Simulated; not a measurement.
# IrN2H6Cl, r2SCAN: a self-consistent calculation at fixed positions

Program: an electronic-structure code (development build), plane waves with its own PAW datasets. The system is an isolated atom, molecule or cluster in a periodic box.

## Input

Lengths are in Å, energies in eV and positions fractional. Keys for the starting density, mixing and convergence are left out.

```yaml
crystal:
  lattice:
    - [14.033023, 0.0, 0.0]
    - [0.0, 12.085969, 0.0]
    - [0.0, 0.0, 14.026437]
  atoms:
    - { symbol: Ir, position: [0.470415685, 0.411930463, 0.524150648] }
    - { symbol: "N", position: [0.591476937, 0.500157364, 0.578627391] }
    - { symbol: H, position: [0.574266904, 0.580288877, 0.596759213] }
    - { symbol: H, position: [0.619712903, 0.462677947, 0.636163586] }
    - { symbol: H, position: [0.645224046, 0.505215535, 0.527843951] }
    - { symbol: "N", position: [0.417223696, 0.507960629, 0.408487341] }
    - { symbol: H, position: [0.400994532, 0.588069537, 0.428529148] }
    - { symbol: H, position: [0.465663476, 0.513408717, 0.354942513] }
    - { symbol: H, position: [0.356668652, 0.475539485, 0.382635006] }
    - { symbol: Cl, position: [0.354775954, 0.422517795, 0.645057487] }
kpoints:
  mp_grid: { grid: [1, 1, 1], shift: [0.0, 0.0, 0.0] }
magnetization:
  spin_polarized: false
scf:
  occupations: { method: gaussian, width: 0.0162 }
  lower_state_search: "off"
hamiltonian:
  pseudopotentials: { kind: paw }
  xc: r2scan
basis:
  ecutwfc: 500
```

## Result

- Free energy: -13895.4003 eV per cell, -1389.5400 eV per atom (its zero depends on the PAW datasets)
- Energy extrapolated to zero smearing: -13895.3925 eV per cell
- Valence electrons: 40
- k-points at the start of the run: 1
- Spin: not polarised

Electrons near each atom are the smooth valence density's integral over a sphere (radii in Å: Ir 1.40, N 1.02, H 0.66, Cl 1.28). The spheres may overlap, only waves up to 11 Å⁻¹ are summed, and the values aren't ionic charges.

| Atom | Electrons |
|---|---|
| Ir 1 | 15.85 |
| N 2 | 5.48 |
| H 3 | 0.93 |
| H 4 | 0.98 |
| H 5 | 0.92 |
| N 6 | 5.51 |
| H 7 | 0.93 |
| H 8 | 0.96 |
| H 9 | 0.98 |
| Cl 10 | 6.22 |

Long-wave Fourier components of the smooth valence density, as its integral over the cell times exp(-iG·r), in electrons:

| h k l | d, Å | Re | Im |
|---|---|---|---|
| 1 0 0 | 14.033 | -33.3 | -8.19 |
| 0 0 1 | 14.026 | -33.5 | 7.46 |
| 0 1 0 | 12.086 | -35.0 | -11.2 |
| 1 0 1 | 9.921 | 29.3 | 0.64 |
| 1 0 -1 | 9.921 | 27.9 | 10.7 |
| 1 1 0 | 9.158 | 25.2 | 16.3 |
| 1 -1 0 | 9.158 | 32.9 | -2.81 |
| 0 1 1 | 9.156 | 33.2 | 3.48 |
| 0 1 -1 | 9.156 | 25.3 | 15.8 |
| 1 1 1 | 7.668 | -25.0 | -11.4 |
| 1 1 -1 | 7.668 | -19.2 | -14.9 |
| 1 -1 1 | 7.668 | -25.0 | 10.3 |
| 1 -1 -1 | 7.668 | -30.4 | -2.47 |
| 2 0 0 | 7.016 | 18.3 | 11.2 |

This state isn't known to be the ground state.
